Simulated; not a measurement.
# VF4, a composed functional: a self-consistent calculation at fixed positions

Program: an electronic-structure code (development build), plane waves with its own PAW datasets. The cell is a known structure type with other elements put in, at an estimated volume. It was generated, and needn't be a real material.

## Input

Lengths are in Å, energies in eV and positions fractional. Keys for the starting density, mixing and convergence are left out.

```yaml
crystal:
  lattice:
    - [0.0, 4.02379, 0.0]
    - [4.02379, 0.0, 0.0]
    - [2.011895, 2.011895, -4.004053]
  atoms:
    - { symbol: V, position: [0.0, 0.0, 0.0], spin: 2.0 }
    - { symbol: F, position: [0.5, 0.0, 0.0], spin: 0.0 }
    - { symbol: F, position: [0.0, 0.5, 0.0], spin: 0.0 }
    - { symbol: F, position: [0.2277, 0.2277, 0.5446], spin: 0.0 }
    - { symbol: F, position: [0.7723, 0.7723, 0.4554], spin: 0.0 }
kpoints:
  mp_grid: { grid: [3, 3, 3], shift: [0, 0, 0] }
magnetization:
  spin_polarized: true
scf:
  occupations: { method: gaussian, width: 0.0598 }
hamiltonian:
  pseudopotentials: { kind: paw }
  xc:
    exchange: pbe
    correlation: pbe
    exx: { coeff: 0.459, omega: 0.175 }
basis:
  ecutwfc: 420
```

## Result

The hybrid ran on the mesh above. Its free energy and density were then corrected to a 5×5×5 mesh, by adding the change that a PBE run showed between the two meshes.

- Free energy: -6145.6310 eV per cell, -1229.1262 eV per atom (its zero depends on the PAW datasets)
- Valence electrons: 41
- k-points at the start of the run: 6
- Spin: collinear
- Total spin moment of the cell: about 1.0 μB

Electrons near each atom are the smooth valence density's integral over a sphere (radii in Å: V 1.40, F 0.96). The spheres may overlap, only waves up to 11 Å⁻¹ are summed, and the values aren't ionic charges. The spin moments are the program's own, from other spheres that don't overlap.

| Atom | Electrons | Spin moment, μB |
|---|---|---|
| V 1 | 12.59 | 0.84 |
| F 2 | 6.77 | 0.02 |
| F 3 | 6.77 | 0.02 |
| F 4 | 6.72 | -0.05 |
| F 5 | 6.72 | -0.05 |

Long-wave Fourier components of the smooth valence density, as its integral over the cell times exp(-iG·r), in electrons:

| h k l | d, Å | Re | Im |
|---|---|---|---|
| 0 0 1 | 4.004 | 9.73 | 0.00 |
| 0 1 0 | 3.595 | 10.4 | 0.00 |
| 0 1 1 | 3.595 | 10.4 | 0.00 |
| 1 0 0 | 3.595 | 10.4 | 0.00 |
| 1 0 1 | 3.595 | 10.4 | 0.00 |
| 1 1 1 | 2.845 | 7.54 | 0.00 |
| 1 -1 0 | 2.845 | 7.54 | 0.00 |
| 1 1 0 | 2.319 | -11.6 | 0.00 |
| 1 1 2 | 2.319 | -11.6 | 0.00 |
| 1 -1 1 | 2.319 | -11.6 | 0.00 |
| 1 -1 -1 | 2.319 | -11.6 | 0.00 |
| 0 1 2 | 2.224 | 2.49 | 0.00 |
| 0 1 -1 | 2.224 | 2.49 | 0.00 |
| 1 0 2 | 2.224 | 2.49 | 0.00 |

This state isn't known to be the ground state.
